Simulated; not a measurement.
# Ga2N2, HSE06 with spin-orbit coupling: a self-consistent calculation at fixed positions

Program: an electronic-structure code (development build), plane waves with its own PAW datasets. The cell is a known structure type with other elements put in, at an estimated volume. It was generated, and needn't be a real material.

## Input

Lengths are in Å, energies in eV and positions fractional. Keys for the starting density, mixing and convergence are left out.

```yaml
crystal:
  lattice:
    - [1.535371, 2.659336, 0.0]
    - [-1.535371, 2.659336, 0.0]
    - [0.0, 0.0, 8.184566]
  atoms:
    - { symbol: Ga, position: [0.0, 0.0, 0.5] }
    - { symbol: Ga, position: [0.3333, 0.3334, 0.0] }
    - { symbol: "N", position: [0.0, 0.0, 0.0] }
    - { symbol: "N", position: [0.6667, 0.6666, 0.5] }
kpoints:
  mp_grid: { grid: [4, 4, 1], shift: [0, 0, 0] }
magnetization:
  noncollinear: true
  spin_orbit: true
scf:
  occupations: { method: fermi_dirac }
hamiltonian:
  pseudopotentials: { kind: paw_fr }
  xc: hse06
basis:
  ecutwfc: 420
```

## Result

The hybrid ran on the mesh above. Its free energy and density were then corrected to a 7×7×3 mesh, by adding the change that a PBE run showed between the two meshes.

- Free energy: -8333.7149 eV per cell, -2083.4287 eV per atom (its zero depends on the PAW datasets)
- Valence electrons: 36
- k-points at the start of the run: 7
- Spin: spinor wavefunctions, with every site's spin moment under 0.01 μB

Electrons near each atom are the smooth valence density's integral over a sphere (radii in Å: Ga 1.40, N 1.02). The spheres may overlap, only waves up to 11 Å⁻¹ are summed, and the values aren't ionic charges.

| Atom | Electrons |
|---|---|
| Ga 1 | 13.55 |
| Ga 2 | 13.55 |
| N 3 | 5.27 |
| N 4 | 5.25 |

Long-wave Fourier components of the smooth valence density, as its integral over the cell times exp(-iG·r), in electrons:

| h k l | d, Å | Re | Im |
|---|---|---|---|
| 0 0 2 | 4.092 | 29.2 | 0.00 |
| 0 1 0 | 2.659 | 5.82 | -4.45 |
| 1 0 0 | 2.659 | 5.83 | -4.45 |
| 1 1 0 | 2.659 | 5.83 | 4.45 |
| 0 1 1 | 2.529 | -7.70 | -9.72 |
| 0 1 -1 | 2.529 | -7.70 | -9.72 |
| 1 0 1 | 2.529 | -7.69 | -9.73 |
| 1 0 -1 | 2.529 | -7.69 | -9.73 |
| 1 1 1 | 2.529 | -7.69 | 9.73 |
| 1 1 -1 | 2.529 | -7.69 | 9.73 |
| 0 1 2 | 2.230 | 5.06 | -4.40 |
| 0 1 -2 | 2.230 | 5.06 | -4.40 |
| 1 0 2 | 2.230 | 5.06 | -4.40 |
| 1 0 -2 | 2.230 | 5.06 | -4.40 |

This state isn't known to be the ground state.
